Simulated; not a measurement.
# P4Co8, a composed functional: a self-consistent calculation at fixed positions

Program: an electronic-structure code (development build), plane waves with its own PAW datasets. The cell matches entry 9009202 of the Crystallography Open Database, at 0.991 times its volume per atom.

## Input

Lengths are in Å, energies in eV and positions fractional. Keys for the starting density, mixing and convergence are left out.

```yaml
crystal:
  lattice:
    - [6.5890024, 0.0, 0.0]
    - [0.0, 5.62976809, 0.0]
    - [0.0, 0.0, 3.50290034]
  atoms:
    - { symbol: P, position: [0.1249, 0.2461, 0.25] }
    - { symbol: P, position: [0.8751, 0.7539, 0.75] }
    - { symbol: P, position: [0.6249, 0.2539, 0.75] }
    - { symbol: P, position: [0.3751, 0.7461, 0.25] }
    - { symbol: Co, position: [0.0647, 0.856, 0.25] }
    - { symbol: Co, position: [0.9353, 0.144, 0.75] }
    - { symbol: Co, position: [0.5647, 0.644, 0.75] }
    - { symbol: Co, position: [0.4353, 0.356, 0.25] }
    - { symbol: Co, position: [0.8343, 0.4685, 0.25] }
    - { symbol: Co, position: [0.1657, 0.5315, 0.75] }
    - { symbol: Co, position: [0.3343, 0.0315, 0.75] }
    - { symbol: Co, position: [0.6657, 0.9685, 0.25] }
kpoints:
  mp_grid: { grid: [3, 3, 5], shift: [0.0, 0.0, 0.0] }
magnetization:
  spin_polarized: false
scf:
  occupations: { method: fermi_dirac, width: 0.0575 }
  lower_state_search: "off"
hamiltonian:
  pseudopotentials: { kind: paw }
  xc:
    exchange: { pbe: { weight: 1.0, kappa: 0.9, mu: 0.2782 } }
    correlation: pbesol
basis:
  ecutwfc: 420
```

## Result

- Free energy: -44314.4909 eV per cell, -3692.8742 eV per atom (its zero depends on the PAW datasets)
- Energy extrapolated to zero smearing: -44314.4132 eV per cell
- Valence electrons: 156
- k-points at the start of the run: 12
- Spin: not polarised

Electrons near each atom are the smooth valence density's integral over a sphere (radii in Å: P 1.39, Co 1.39). The spheres may overlap, only waves up to 11 Å⁻¹ are summed, and the values aren't ionic charges.

| Atom | Electrons |
|---|---|
| P 1 | 5.46 |
| P 2 | 5.46 |
| P 3 | 5.46 |
| P 4 | 5.46 |
| Co 5 | 17.60 |
| Co 6 | 17.60 |
| Co 7 | 17.60 |
| Co 8 | 17.60 |
| Co 9 | 17.01 |
| Co 10 | 17.01 |
| Co 11 | 17.01 |
| Co 12 | 17.01 |

Long-wave Fourier components of the smooth valence density, as its integral over the cell times exp(-iG·r), in electrons:

| h k l | d, Å | Re | Im |
|---|---|---|---|
| 1 1 0 | 4.280 | 4.41 | 0.00 |
| 1 -1 0 | 4.280 | 4.41 | 0.00 |
| 2 0 0 | 3.295 | 10.6 | 0.00 |
| 1 0 1 | 3.093 | 18.5 | 0.00 |
| 1 0 -1 | 3.093 | -18.5 | 0.00 |
| 2 1 0 | 2.843 | 30.3 | 0.00 |
| 2 -1 0 | 2.843 | -30.3 | 0.00 |
| 0 2 0 | 2.815 | 27.4 | 0.00 |
| 1 1 1 | 2.711 | 25.9 | 0.00 |
| 1 1 -1 | 2.711 | -25.9 | 0.00 |
| 1 -1 1 | 2.711 | -25.9 | 0.00 |
| 1 -1 -1 | 2.711 | 25.9 | 0.00 |
| 1 2 0 | 2.589 | 2.29 | 0.00 |
| 1 -2 0 | 2.589 | -2.29 | 0.00 |

This state isn't known to be the ground state.
